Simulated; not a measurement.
# CaCd2, PBE with spin-orbit coupling: a self-consistent calculation at fixed positions

Program: an electronic-structure code (development build), plane waves with its own PAW datasets. The cell is a known structure type with other elements put in, at an estimated volume. It was generated, and needn't be a real material.

## Input

Lengths are in Å, energies in eV and positions fractional. Keys for the starting density, mixing and convergence are left out.

```yaml
crystal:
  lattice:
    - [1.952972, 3.382643, 0.0]
    - [-1.952972, 3.382643, 0.0]
    - [0.0, 0.0, 6.068162]
  atoms:
    - { symbol: Ca, position: [0.0, 0.0, 0.0] }
    - { symbol: Cd, position: [0.33333, 0.33334, 0.25] }
    - { symbol: Cd, position: [0.66667, 0.66666, 0.75] }
kpoints:
  mp_grid: { grid: [5, 5, 3], shift: [0.0, 0.0, 0.5] }
magnetization:
  noncollinear: true
  spin_orbit: true
scf:
  occupations: { method: fermi_dirac }
hamiltonian:
  pseudopotentials: { kind: paw_fr }
  xc: pbe
basis:
  ecutwfc: 420
```

## Result

- Free energy: -18329.3294 eV per cell, -6109.7765 eV per atom (its zero depends on the PAW datasets)
- Energy extrapolated to zero smearing: -18329.3060 eV per cell
- Valence electrons: 50
- k-points at the start of the run: 12
- Spin: spinor wavefunctions, with every site's spin moment under 0.01 μB

Electrons near each atom are the smooth valence density's integral over a sphere (radii in Å: Ca 1.40, Cd 1.40). The spheres may overlap, only waves up to 11 Å⁻¹ are summed, and the values aren't ionic charges.

| Atom | Electrons |
|---|---|
| Ca 1 | 8.81 |
| Cd 2 | 18.81 |
| Cd 3 | 18.81 |

Long-wave Fourier components of the smooth valence density, as its integral over the cell times exp(-iG·r), in electrons:

| h k l | d, Å | Re | Im |
|---|---|---|---|
| 0 0 1 | 6.068 | 8.40 | 0.00 |
| 1 1 0 | 3.383 | -8.37 | 0.00 |
| 0 1 0 | 3.383 | -8.37 | 0.00 |
| 1 0 0 | 3.383 | -8.37 | 0.00 |
| 0 0 2 | 3.034 | -21.3 | 0.00 |
| 0 1 1 | 2.955 | -17.5 | 0.00 |
| 0 1 -1 | 2.955 | 28.5 | 0.00 |
| 1 0 1 | 2.955 | -17.5 | 0.00 |
| 1 0 -1 | 2.955 | 28.5 | 0.00 |
| 1 1 1 | 2.955 | 28.5 | 0.00 |
| 1 1 -1 | 2.955 | -17.5 | 0.00 |
| 0 1 2 | 2.259 | 14.8 | 0.00 |
| 0 1 -2 | 2.259 | 15.0 | 0.00 |
| 1 0 2 | 2.259 | 14.8 | 0.00 |

This state isn't known to be the ground state.
